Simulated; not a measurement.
# Fe2Ti2O6, r2SCAN: a self-consistent calculation at fixed positions

Program: an electronic-structure code (development build), plane waves with its own PAW datasets. The cell matches entry 9006335 of the Crystallography Open Database, at 0.961 times its volume per atom.

## Input

Lengths are in Å, energies in eV and positions fractional. Keys for the starting density, mixing and convergence are left out.

```yaml
crystal:
  lattice:
    - [2.52818454, 1.45964717, 4.5267735]
    - [-2.52818454, 1.45964717, 4.5267735]
    - [0.0, -2.91929434, 4.5267735]
  atoms:
    - { symbol: Fe, position: [0.2871, 0.2871, 0.2871] }
    - { symbol: Fe, position: [0.7871, 0.7871, 0.7871] }
    - { symbol: Ti, position: [0.0, 0.0, 0.0] }
    - { symbol: Ti, position: [0.5, 0.5, 0.5] }
    - { symbol: O, position: [0.109, 0.3638, 0.7195] }
    - { symbol: O, position: [0.7195, 0.109, 0.3638] }
    - { symbol: O, position: [0.3638, 0.7195, 0.109] }
    - { symbol: O, position: [0.2195, 0.8638, 0.609] }
    - { symbol: O, position: [0.8638, 0.609, 0.2195] }
    - { symbol: O, position: [0.609, 0.2195, 0.8638] }
kpoints:
  mp_grid: { grid: [4, 4, 4], shift: [0.0, 0.0, 0.0] }
magnetization:
  spin_polarized: false
scf:
  occupations: { method: fermi_dirac, width: 0.1106 }
  lower_state_search: "off"
hamiltonian:
  pseudopotentials: { kind: paw }
  xc: r2scan
basis:
  ecutwfc: 500
```

## Result

- Free energy: -17398.9500 eV per cell, -1739.8950 eV per atom (its zero depends on the PAW datasets)
- Energy extrapolated to zero smearing: -17398.9444 eV per cell
- Valence electrons: 92
- k-points at the start of the run: 13
- Spin: not polarised

Electrons near each atom are the smooth valence density's integral over a sphere (radii in Å: Fe 1.40, Ti 1.40, O 0.95). The spheres may overlap, only waves up to 11 Å⁻¹ are summed, and the values aren't ionic charges.

| Atom | Electrons |
|---|---|
| Fe 1 | 15.79 |
| Fe 2 | 15.79 |
| Ti 3 | 12.08 |
| Ti 4 | 12.08 |
| O 5 | 5.79 |
| O 6 | 5.79 |
| O 7 | 5.79 |
| O 8 | 5.79 |
| O 9 | 5.79 |
| O 10 | 5.79 |

Long-wave Fourier components of the smooth valence density, as its integral over the cell times exp(-iG·r), in electrons:

| h k l | d, Å | Re | Im |
|---|---|---|---|
| 1 1 0 | 3.680 | -2.45 | 13.3 |
| 0 1 1 | 3.680 | -2.45 | 13.3 |
| 1 0 1 | 3.680 | -2.45 | 13.3 |
| 1 2 1 | 2.683 | 22.3 | -17.7 |
| 2 1 1 | 2.683 | 22.3 | -17.7 |
| 1 1 2 | 2.683 | 22.3 | -17.7 |
| 1 -1 0 | 2.528 | 21.7 | 0.00 |
| 0 1 -1 | 2.528 | 21.7 | 0.00 |
| 1 0 -1 | 2.528 | 21.7 | 0.00 |
| 2 2 2 | 2.263 | -8.07 | 4.44 |
| 0 2 1 | 2.207 | -15.6 | -5.95 |
| 1 2 0 | 2.207 | 15.6 | 5.95 |
| 2 0 1 | 2.207 | 15.6 | 5.95 |
| 2 1 0 | 2.207 | -15.6 | -5.95 |

This state isn't known to be the ground state.
